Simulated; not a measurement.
# NCs2, a composed functional: a self-consistent calculation at fixed positions

Program: an electronic-structure code (development build), plane waves with its own PAW datasets. The cell is a crystal's, with a point defect. It was generated, and needn't be a real material.

## Input

Lengths are in Å, energies in eV and positions fractional. Keys for the starting density, mixing and convergence are left out.

```yaml
crystal:
  lattice:
    - [4.265639, 0.070939, -4.196891]
    - [0.02236, 4.456491, -0.048578]
    - [4.473284, -0.026218, 4.404535]
  atoms:
    - { symbol: "N", position: [0.992369, 0.509831, 0.511006] }
    - { symbol: Cs, position: [0.998954, 0.956996, 0.002998] }
    - { symbol: Cs, position: [0.494418, 0.970771, 0.509888] }
kpoints:
  mp_grid: { grid: [2, 3, 2], shift: [0, 0, 0] }
magnetization:
  spin_polarized: false
scf:
  occupations: { method: fermi_dirac }
hamiltonian:
  pseudopotentials: { kind: paw }
  xc:
    exchange: pbe
    correlation: pbe
    exx: { coeff: 0.408, omega: 0.319 }
basis:
  ecutwfc: 420
```

## Result

The hybrid ran on the mesh above. Its free energy and density were then corrected to a 3×4×3 mesh, by adding the change that a PBE run showed between the two meshes.

- Free energy: -11736.7280 eV per cell, -3912.2427 eV per atom (its zero depends on the PAW datasets)
- Valence electrons: 23
- k-points at the start of the run: 8
- Spin: not polarised

Electrons near each atom are the smooth valence density's integral over a sphere (radii in Å: N 1.02, Cs 1.40). The spheres may overlap, only waves up to 11 Å⁻¹ are summed, and the values aren't ionic charges.

| Atom | Electrons |
|---|---|
| N 1 | 4.26 |
| Cs 2 | 6.67 |
| Cs 3 | 6.67 |

Long-wave Fourier components of the smooth valence density, as its integral over the cell times exp(-iG·r), in electrons:

| h k l | d, Å | Re | Im |
|---|---|---|---|
| 0 0 1 | 6.277 | -5.11 | 0.64 |
| 1 0 0 | 5.982 | 5.05 | 0.06 |
| 0 1 0 | 4.455 | 5.46 | 2.61 |
| 1 0 1 | 4.365 | 5.87 | -0.11 |
| 1 0 -1 | 4.296 | 5.77 | 0.12 |
| 0 1 -1 | 3.648 | 4.01 | 0.20 |
| 0 1 1 | 3.619 | 3.90 | -0.01 |
| 1 1 0 | 3.614 | -4.09 | 0.28 |
| 1 -1 0 | 3.534 | -4.02 | -0.89 |
| 0 0 2 | 3.138 | 9.75 | -0.99 |
| 1 1 1 | 3.135 | 9.92 | 1.04 |
| 1 1 -1 | 3.128 | 9.77 | 2.04 |
| 1 -1 1 | 3.101 | 9.70 | -1.42 |
| 1 -1 -1 | 3.058 | 9.53 | -0.40 |

This state isn't known to be the ground state.
